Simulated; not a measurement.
# Al2P2O8N8Zn4Ge4, PBE: a self-consistent calculation at fixed positions

Program: an electronic-structure code (development build), plane waves with its own PAW datasets. The cell is a stack of two films. It was generated, and needn't be a real material.

## Input

Lengths are in Å, energies in eV and positions fractional. Keys for the starting density, mixing and convergence are left out.

```yaml
crystal:
  lattice:
    - [8.502588, 0.004461, -0.012689]
    - [0.002735, 5.222898, -0.004859]
    - [-0.013992, -0.008739, 9.397151]
  atoms:
    - { symbol: Al, position: [0.869231, 0.255299, 0.069144] }
    - { symbol: Al, position: [0.366057, 0.751135, 0.23528] }
    - { symbol: P, position: [0.240395, 0.249776, 0.07585] }
    - { symbol: P, position: [0.7404, 0.75678, 0.23449] }
    - { symbol: O, position: [0.062551, 0.253794, 0.071454] }
    - { symbol: O, position: [0.566681, 0.751387, 0.230154] }
    - { symbol: O, position: [0.801281, 0.755372, 0.379504] }
    - { symbol: O, position: [0.296166, 0.020262, 0.147101] }
    - { symbol: O, position: [0.799573, 0.521061, 0.160286] }
    - { symbol: O, position: [0.302517, 0.758988, 0.395328] }
    - { symbol: O, position: [0.796773, 0.982331, 0.155403] }
    - { symbol: O, position: [0.297919, 0.488633, 0.147114] }
    - { symbol: "N", position: [0.609131, 0.376889, 0.658643] }
    - { symbol: "N", position: [0.116767, 0.880394, 0.947968] }
    - { symbol: "N", position: [0.169088, 0.88137, 0.599061] }
    - { symbol: "N", position: [0.97457, 0.379963, 0.557522] }
    - { symbol: Zn, position: [0.894124, 0.017425, 0.894914] }
    - { symbol: Zn, position: [0.827174, 0.518031, 0.709633] }
    - { symbol: Zn, position: [0.469234, 0.508917, 0.821745] }
    - { symbol: Zn, position: [0.253901, 0.005471, 0.791079] }
    - { symbol: Ge, position: [0.608694, 0.011927, 0.67099] }
    - { symbol: Ge, position: [0.114236, 0.514152, 0.936749] }
    - { symbol: Ge, position: [0.178615, 0.512857, 0.596198] }
    - { symbol: Ge, position: [0.967099, 0.015633, 0.557504] }
    - { symbol: "N", position: [0.902275, 0.398464, 0.91281] }
    - { symbol: "N", position: [0.819322, 0.899006, 0.698178] }
    - { symbol: "N", position: [0.484502, 0.894672, 0.82508] }
    - { symbol: "N", position: [0.245756, 0.393553, 0.783327] }
kpoints:
  mp_grid: { grid: [2, 4, 2], shift: [0.0, 0.5, 0.5] }
magnetization:
  spin_polarized: false
scf:
  occupations: { method: fermi_dirac }
  lower_state_search: "off"
hamiltonian:
  pseudopotentials: { kind: paw }
  xc: pbe
basis:
  ecutwfc: 420
```

## Result

- Free energy: -40644.2313 eV per cell, -1451.5797 eV per atom (its zero depends on the PAW datasets)
- Energy extrapolated to zero smearing: -40644.0679 eV per cell
- Valence electrons: 208
- k-points at the start of the run: 8
- Spin: not polarised

Electrons near each atom are the smooth valence density's integral over a sphere (radii in Å: Al 1.40, P 1.39, O 0.95, N 1.02, Zn 1.40, Ge 1.40). The spheres may overlap, only waves up to 11 Å⁻¹ are summed, and the values aren't ionic charges.

| Atom | Electrons |
|---|---|
| Al 1 | 5.46 |
| Al 2 | 5.31 |
| P 3 | 9.47 |
| P 4 | 11.09 |
| O 5 | 6.16 |
| O 6 | 6.08 |
| O 7 | 5.90 |
| O 8 | 6.06 |
| O 9 | 6.04 |
| O 10 | 5.64 |
| O 11 | 6.05 |
| O 12 | 6.04 |
| N 13 | 4.69 |
| N 14 | 4.77 |
| N 15 | 4.77 |
| N 16 | 4.82 |
| Zn 17 | 11.74 |
| Zn 18 | 11.72 |
| Zn 19 | 11.47 |
| Zn 20 | 11.79 |
| Ge 21 | 13.47 |
| Ge 22 | 14.07 |
| Ge 23 | 13.33 |
| Ge 24 | 13.40 |
| N 25 | 5.09 |
| N 26 | 4.94 |
| N 27 | 4.71 |
| N 28 | 4.90 |

Long-wave Fourier components of the smooth valence density, as its integral over the cell times exp(-iG·r), in electrons:

| h k l | d, Å | Re | Im |
|---|---|---|---|
| 0 0 1 | 9.397 | 13.2 | 49.7 |
| 1 0 0 | 8.503 | 29.3 | -7.54 |
| 1 0 -1 | 6.314 | -0.98 | -18.3 |
| 1 0 1 | 6.295 | 7.55 | -4.09 |
| 0 1 0 | 5.223 | 0.37 | 11.5 |
| 0 0 2 | 4.699 | -17.6 | -22.9 |
| 0 1 -1 | 4.569 | -19.6 | -13.0 |
| 0 1 1 | 4.562 | 5.40 | -12.2 |
| 1 1 0 | 4.452 | -5.56 | 1.01 |
| 1 -1 0 | 4.448 | 4.27 | 25.2 |
| 2 0 0 | 4.251 | -19.4 | 5.18 |
| 1 0 -2 | 4.118 | 34.2 | -12.3 |
| 1 0 2 | 4.107 | 51.0 | -22.2 |
| 1 1 -1 | 4.029 | 5.44 | -14.7 |

This state isn't known to be the ground state.
